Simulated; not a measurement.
# Cu2Sc2O4, r2SCAN: a self-consistent calculation at fixed positions

Program: an electronic-structure code (development build), plane waves with its own PAW datasets. The cell matches entry 4000166 of the Crystallography Open Database, at 1.006 times its volume per atom.

## Input

Lengths are in Å, energies in eV and positions fractional. Keys for the starting density, mixing and convergence are left out.

```yaml
crystal:
  lattice:
    - [3.24190729, 0.0, 0.0]
    - [-1.62095364, 2.80757567, 0.0]
    - [0.0, 0.0, 11.4449136]
  atoms:
    - { symbol: Cu, position: [0.3333, 0.6667, 0.25] }
    - { symbol: Cu, position: [0.6666, 0.3333, 0.75] }
    - { symbol: Sc, position: [0.0, 0.0, 0.0] }
    - { symbol: Sc, position: [0.0, 0.0, 0.5] }
    - { symbol: O, position: [0.3333, 0.6667, 0.08984] }
    - { symbol: O, position: [0.6666, 0.3333, 0.58984] }
    - { symbol: O, position: [0.3333, 0.6667, 0.41016] }
    - { symbol: O, position: [0.6667, 0.3334, 0.91016] }
kpoints:
  mp_grid: { grid: [6, 6, 2], shift: [0.0, 0.0, 0.0] }
magnetization:
  spin_polarized: true
scf:
  occupations: { method: fermi_dirac, width: 0.0286 }
hamiltonian:
  pseudopotentials: { kind: paw }
  xc: r2scan
total_charge: 2
basis:
  ecutwfc: 500
```

## Result

- Free energy: -19844.7469 eV per cell, -2480.5934 eV per atom (its zero depends on the PAW datasets)
- Energy extrapolated to zero smearing: -19844.7388 eV per cell
- Valence electrons: 82
- k-points at the start of the run: 40
- Spin: collinear
- Total spin moment of the cell: about 2.0 μB

Electrons near each atom are the smooth valence density's integral over a sphere (radii in Å: Cu 1.40, Sc 1.40, O 0.95). The spheres may overlap, only waves up to 11 Å⁻¹ are summed, and the values aren't ionic charges. The spin moments are the program's own, from other spheres that don't overlap.

| Atom | Electrons | Spin moment, μB |
|---|---|---|
| Cu 1 | 18.61 | 0.56 |
| Cu 2 | 18.61 | 0.56 |
| Sc 3 | 9.66 | -0.01 |
| Sc 4 | 9.66 | -0.01 |
| O 5 | 5.70 | 0.16 |
| O 6 | 5.70 | 0.16 |
| O 7 | 5.70 | 0.16 |
| O 8 | 5.70 | 0.16 |

Long-wave Fourier components of the smooth valence density, as its integral over the cell times exp(-iG·r), in electrons:

| h k l | d, Å | Re | Im |
|---|---|---|---|
| 0 0 2 | 5.723 | -6.93 | 0.00 |
| 0 0 4 | 2.861 | 29.0 | 0.00 |
| 0 1 0 | 2.808 | -10.8 | 0.00 |
| 1 0 0 | 2.808 | -10.9 | -0.01 |
| 1 -1 0 | 2.808 | -10.9 | -0.01 |
| 0 1 1 | 2.727 | 31.6 | 0.00 |
| 0 1 -1 | 2.727 | -31.6 | 0.00 |
| 1 0 1 | 2.727 | -31.6 | -0.01 |
| 1 0 -1 | 2.727 | 31.6 | 0.01 |
| 1 -1 1 | 2.727 | 31.6 | 0.01 |
| 1 -1 -1 | 2.727 | -31.6 | -0.01 |
| 0 1 2 | 2.521 | 20.5 | 0.00 |
| 0 1 -2 | 2.521 | 20.5 | 0.00 |
| 1 0 2 | 2.521 | 20.5 | 0.01 |

This state isn't known to be the ground state.
